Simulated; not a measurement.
# Hf2Hg4, a composed functional: a self-consistent calculation at fixed positions

Program: an electronic-structure code (development build), plane waves with its own PAW datasets. The cell is a known structure type with other elements put in, at an estimated volume. It was generated, and needn't be a real material.

## Input

Lengths are in Å, energies in eV and positions fractional. Keys for the starting density, mixing and convergence are left out.

```yaml
crystal:
  lattice:
    - [0.0, 4.113381, 4.113381]
    - [4.113381, 0.0, 4.113381]
    - [4.113381, 4.113381, 0.0]
  atoms:
    - { symbol: Hf, position: [0.0, 0.0, 0.0] }
    - { symbol: Hf, position: [0.25, 0.25, 0.25] }
    - { symbol: Hg, position: [0.625, 0.625, 0.625] }
    - { symbol: Hg, position: [0.125, 0.625, 0.625] }
    - { symbol: Hg, position: [0.625, 0.625, 0.125] }
    - { symbol: Hg, position: [0.625, 0.125, 0.625] }
kpoints:
  mp_grid: { grid: [2, 2, 2], shift: [0, 0, 0] }
magnetization:
  spin_polarized: false
scf:
  occupations: { method: gaussian, width: 0.2853 }
hamiltonian:
  pseudopotentials: { kind: paw }
  xc:
    exchange: hjs_pbesol
    correlation: pbesol
    exx: { coeff: 0.158, omega: 0.177 }
basis:
  ecutwfc: 420
```

## Result

The hybrid ran on the mesh above. Its free energy and density were then corrected to a 4×4×4 mesh, by adding the change that a PBEsol run showed between the two meshes.

- Free energy: -86010.2386 eV per cell, -14335.0398 eV per atom (its zero depends on the PAW datasets)
- Valence electrons: 132
- k-points at the start of the run: 3
- Spin: not polarised

Electrons near each atom are the smooth valence density's integral over a sphere (radii in Å: Hf 1.40, Hg 1.40). The spheres may overlap, only waves up to 11 Å⁻¹ are summed, and the values aren't ionic charges.

| Atom | Electrons |
|---|---|
| Hf 1 | 23.56 |
| Hf 2 | 23.56 |
| Hg 3 | 18.66 |
| Hg 4 | 18.66 |
| Hg 5 | 18.66 |
| Hg 6 | 18.66 |

Long-wave Fourier components of the smooth valence density, as its integral over the cell times exp(-iG·r), in electrons:

| h k l | d, Å | Re | Im |
|---|---|---|---|
| 0 0 1 | 4.750 | -1.53 | 1.53 |
| 0 1 0 | 4.750 | -1.53 | 1.53 |
| 1 0 0 | 4.750 | -1.53 | 1.53 |
| 1 1 1 | 4.750 | -1.53 | -1.53 |
| 0 1 -1 | 2.909 | 33.6 | 0.00 |
| 1 0 -1 | 2.909 | 33.6 | 0.00 |
| 1 1 2 | 2.909 | 33.6 | 0.00 |
| 1 2 1 | 2.909 | 33.6 | 0.00 |
| 1 -1 0 | 2.909 | 33.6 | 0.00 |
| 2 1 1 | 2.909 | 33.6 | 0.00 |
| 0 1 2 | 2.481 | 29.6 | 29.6 |
| 0 2 1 | 2.481 | 29.6 | 29.6 |
| 1 0 2 | 2.481 | 29.6 | 29.6 |
| 1 1 -1 | 2.481 | 29.6 | -29.6 |

This state isn't known to be the ground state.
